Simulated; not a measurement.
# O4Au2K2Cd4, PBE: a self-consistent calculation at fixed positions

Program: an electronic-structure code (development build), plane waves with its own PAW datasets. The cell is a known structure type with other elements put in, at an estimated volume. It was generated, and needn't be a real material.

## Input

Lengths are in Å, energies in eV and positions fractional. Keys for the starting density, mixing and convergence are left out.

```yaml
crystal:
  lattice:
    - [10.450062, 0.0, 0.0]
    - [0.0, 5.57554, 0.0]
    - [0.0, 0.0, 4.075687]
  atoms:
    - { symbol: O, position: [0.1442, 0.753, 0.0] }
    - { symbol: O, position: [0.8558, 0.247, 0.0] }
    - { symbol: O, position: [0.6442, 0.747, 0.5] }
    - { symbol: O, position: [0.3558, 0.253, 0.5] }
    - { symbol: Au, position: [0.0, 0.0, 0.0] }
    - { symbol: Au, position: [0.5, 0.5, 0.5] }
    - { symbol: K, position: [0.0, 0.5, 0.5] }
    - { symbol: K, position: [0.5, 0.0, 0.0] }
    - { symbol: Cd, position: [0.2648, 0.3996, 0.0] }
    - { symbol: Cd, position: [0.7352, 0.6004, 0.0] }
    - { symbol: Cd, position: [0.7648, 0.1004, 0.5] }
    - { symbol: Cd, position: [0.2352, 0.8996, 0.5] }
kpoints:
  mp_grid: { grid: [2, 3, 5], shift: [0.5, 0.5, 0.5] }
magnetization:
  spin_polarized: false
scf:
  occupations: { method: fermi_dirac }
  lower_state_search: "off"
hamiltonian:
  pseudopotentials: { kind: paw }
  xc: pbe
basis:
  ecutwfc: 420
```

## Result

- Free energy: -64658.1445 eV per cell, -5388.1787 eV per atom (its zero depends on the PAW datasets)
- Energy extrapolated to zero smearing: -64658.0862 eV per cell
- Valence electrons: 160
- k-points at the start of the run: 6
- Spin: not polarised

Electrons near each atom are the smooth valence density's integral over a sphere (radii in Å: O 0.95, Au 1.40, K 1.40, Cd 1.40). The spheres may overlap, only waves up to 11 Å⁻¹ are summed, and the values aren't ionic charges.

| Atom | Electrons |
|---|---|
| O 1 | 5.56 |
| O 2 | 5.56 |
| O 3 | 5.56 |
| O 4 | 5.56 |
| Au 5 | 17.94 |
| Au 6 | 17.94 |
| K 7 | 7.88 |
| K 8 | 7.88 |
| Cd 9 | 18.62 |
| Cd 10 | 18.62 |
| Cd 11 | 18.62 |
| Cd 12 | 18.62 |

Long-wave Fourier components of the smooth valence density, as its integral over the cell times exp(-iG·r), in electrons:

| h k l | d, Å | Re | Im |
|---|---|---|---|
| 2 0 0 | 5.225 | -26.8 | 0.00 |
| 1 1 0 | 4.919 | 22.7 | 0.00 |
| 1 -1 0 | 4.919 | 22.7 | 0.00 |
| 2 1 0 | 3.812 | 26.3 | 0.00 |
| 2 -1 0 | 3.812 | -26.3 | 0.00 |
| 1 0 1 | 3.797 | 22.4 | 0.00 |
| 1 0 -1 | 3.797 | 22.4 | 0.00 |
| 0 1 1 | 3.290 | -9.58 | 0.00 |
| 0 1 -1 | 3.290 | -9.58 | 0.00 |
| 1 1 1 | 3.138 | -18.1 | 0.00 |
| 1 1 -1 | 3.138 | -18.1 | 0.00 |
| 1 -1 1 | 3.138 | 18.1 | 0.00 |
| 1 -1 -1 | 3.138 | 18.1 | 0.00 |
| 3 1 0 | 2.954 | 1.05 | 0.00 |

This state isn't known to be the ground state.
